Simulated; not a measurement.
# Pd3Tl3Dy3, PBE: a self-consistent calculation at fixed positions

Program: an electronic-structure code (development build), plane waves with its own PAW datasets. The cell is a slab in vacuum. It was generated, and needn't be a real material.

## Input

Lengths are in Å, energies in eV and positions fractional. Keys for the starting density, mixing and convergence are left out.

```yaml
crystal:
  lattice:
    - [13.491265, 0.0, 0.0]
    - [0.017246, -3.711138, 0.0]
    - [0.0, 0.0, 20.10911961]
  atoms:
    - { symbol: Pd, position: [0.444477, 0.48602, 0.56341509] }
    - { symbol: Pd, position: [0.759495, 0.007211, 0.56866867] }
    - { symbol: Pd, position: [0.106451, 0.023303, 0.57730621] }
    - { symbol: Tl, position: [0.442454, 0.043224, 0.47479746] }
    - { symbol: Tl, position: [0.815515, 0.994635, 0.42269379] }
    - { symbol: Tl, position: [0.059745, 0.018935, 0.42700471] }
    - { symbol: Dy, position: [0.926549, 0.523992, 0.53835011] }
    - { symbol: Dy, position: [0.642508, 0.557415, 0.48903722] }
    - { symbol: Dy, position: [0.235222, 0.506327, 0.48134564] }
kpoints:
  mp_grid: { grid: [2, 5, 1], shift: [0.5, 0.0, 0.0] }
magnetization:
  spin_polarized: false
scf:
  occupations: { method: fermi_dirac }
  lower_state_search: "off"
hamiltonian:
  pseudopotentials: { kind: paw }
  xc: pbe
efield:
  axis: 3
  dipole_correction: true
basis:
  ecutwfc: 420
```

## Result

- Free energy: -87055.3790 eV per cell, -9672.8199 eV per atom (its zero depends on the PAW datasets)
- Energy extrapolated to zero smearing: -87054.1239 eV per cell
- Valence electrons: 153
- k-points at the start of the run: 5
- Spin: not polarised

Electrons near each atom are the smooth valence density's integral over a sphere (radii in Å: Pd 1.40, Tl 1.40, Dy 1.40). The spheres may overlap, only waves up to 11 Å⁻¹ are summed, and the values aren't ionic charges.

| Atom | Electrons |
|---|---|
| Pd 1 | 17.27 |
| Pd 2 | 17.21 |
| Pd 3 | 17.08 |
| Tl 4 | 11.48 |
| Tl 5 | 11.29 |
| Tl 6 | 11.29 |
| Dy 7 | 17.84 |
| Dy 8 | 17.88 |
| Dy 9 | 17.82 |

Long-wave Fourier components of the smooth valence density, as the integral over the cell of the density times exp(-iG·r), in electrons:

| h k l | d, Å | Re | Im |
|---|---|---|---|
| 0 0 1 | 20.109 | -142 | 10.1 |
| 1 0 0 | 13.491 | 10.3 | 7.54 |
| 1 0 1 | 11.203 | -8.21 | -7.06 |
| 1 0 -1 | 11.203 | -7.13 | -6.21 |
| 0 0 2 | 10.055 | 113 | -18.0 |
| 1 0 2 | 8.062 | 2.72 | 4.22 |
| 1 0 -2 | 8.062 | -1.07 | 4.22 |
| 2 0 0 | 6.746 | -1.48 | -1.94 |
| 0 0 3 | 6.703 | -73.5 | 22.0 |
| 2 0 1 | 6.395 | 0.95 | 4.91 |
| 2 0 -1 | 6.395 | 2.39 | -1.52 |
| 1 0 3 | 6.003 | 3.36 | 0.68 |
| 1 0 -3 | 6.003 | 12.2 | -2.78 |
| 2 0 2 | 5.602 | 0.06 | -7.29 |

This state isn't known to be the ground state. Spin polarisation was switched off, and a magnetic state may lie much lower.
